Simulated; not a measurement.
# Ga2Rb2Se4, ωPBEh: a self-consistent calculation at fixed positions

Program: an electronic-structure code (development build), plane waves with its own PAW datasets. The cell is a known structure type with other elements put in, at an estimated volume. It was generated, and needn't be a real material.

## Input

Lengths are in Å, energies in eV and positions fractional. Keys for the starting density, mixing and convergence are left out.

```yaml
crystal:
  lattice:
    - [3.880339, 6.382082, 0.0]
    - [3.880339, -6.382082, 0.0]
    - [2.410606, 0.0, -5.679024]
  atoms:
    - { symbol: Ga, position: [0.9967, 0.0033, 0.75] }
    - { symbol: Ga, position: [0.0033, 0.9967, 0.25] }
    - { symbol: Rb, position: [0.3547, 0.6453, 0.75] }
    - { symbol: Rb, position: [0.6453, 0.3547, 0.25] }
    - { symbol: Se, position: [0.28, 0.08, 0.908] }
    - { symbol: Se, position: [0.92, 0.72, 0.592] }
    - { symbol: Se, position: [0.72, 0.92, 0.092] }
    - { symbol: Se, position: [0.08, 0.28, 0.408] }
kpoints:
  mp_grid: { grid: [2, 2, 2], shift: [0, 0, 0] }
magnetization:
  spin_polarized: false
scf:
  occupations: { method: fermi_dirac }
hamiltonian:
  pseudopotentials: { kind: paw }
  xc: wpbeh
total_charge: -1
basis:
  ecutwfc: 420
```

## Result

The hybrid ran on the mesh above. Its free energy and density were then corrected to a 3×3×3 mesh, by adding the change that a PBE run showed between the two meshes.

- Free energy: -35987.4676 eV per cell, -4498.4334 eV per atom (its zero depends on the PAW datasets)
- Valence electrons: 109
- k-points at the start of the run: 6
- Spin: not polarised

Electrons near each atom are the smooth valence density's integral over a sphere (radii in Å: Ga 1.40, Rb 1.40, Se 1.40). The spheres may overlap, only waves up to 11 Å⁻¹ are summed, and the values aren't ionic charges.

| Atom | Electrons |
|---|---|
| Ga 1 | 12.35 |
| Ga 2 | 12.35 |
| Rb 3 | 7.46 |
| Rb 4 | 7.46 |
| Se 5 | 15.15 |
| Se 6 | 15.15 |
| Se 7 | 15.15 |
| Se 8 | 15.15 |

Long-wave Fourier components of the smooth valence density, as its integral over the cell times exp(-iG·r), in electrons:

| h k l | d, Å | Re | Im |
|---|---|---|---|
| 1 -1 0 | 6.382 | 37.8 | 0.00 |
| 0 1 0 | 6.234 | 34.6 | 0.00 |
| 1 0 0 | 6.234 | 34.6 | 0.00 |
| 0 1 1 | 5.166 | 7.43 | 0.00 |
| 1 0 1 | 5.166 | -7.43 | 0.00 |
| 1 -1 1 | 4.243 | 15.2 | 0.00 |
| 1 -1 -1 | 4.243 | -15.2 | 0.00 |
| 1 -2 0 | 3.655 | 22.7 | 0.00 |
| 2 -1 0 | 3.655 | 22.7 | 0.00 |
| 0 1 -1 | 3.627 | 36.1 | 0.00 |
| 1 0 -1 | 3.627 | -36.1 | 0.00 |
| 1 1 0 | 3.572 | -1.01 | 0.00 |
| 1 -2 -1 | 3.398 | 21.0 | 0.00 |
| 2 -1 1 | 3.398 | -21.0 | 0.00 |

This state isn't known to be the ground state.
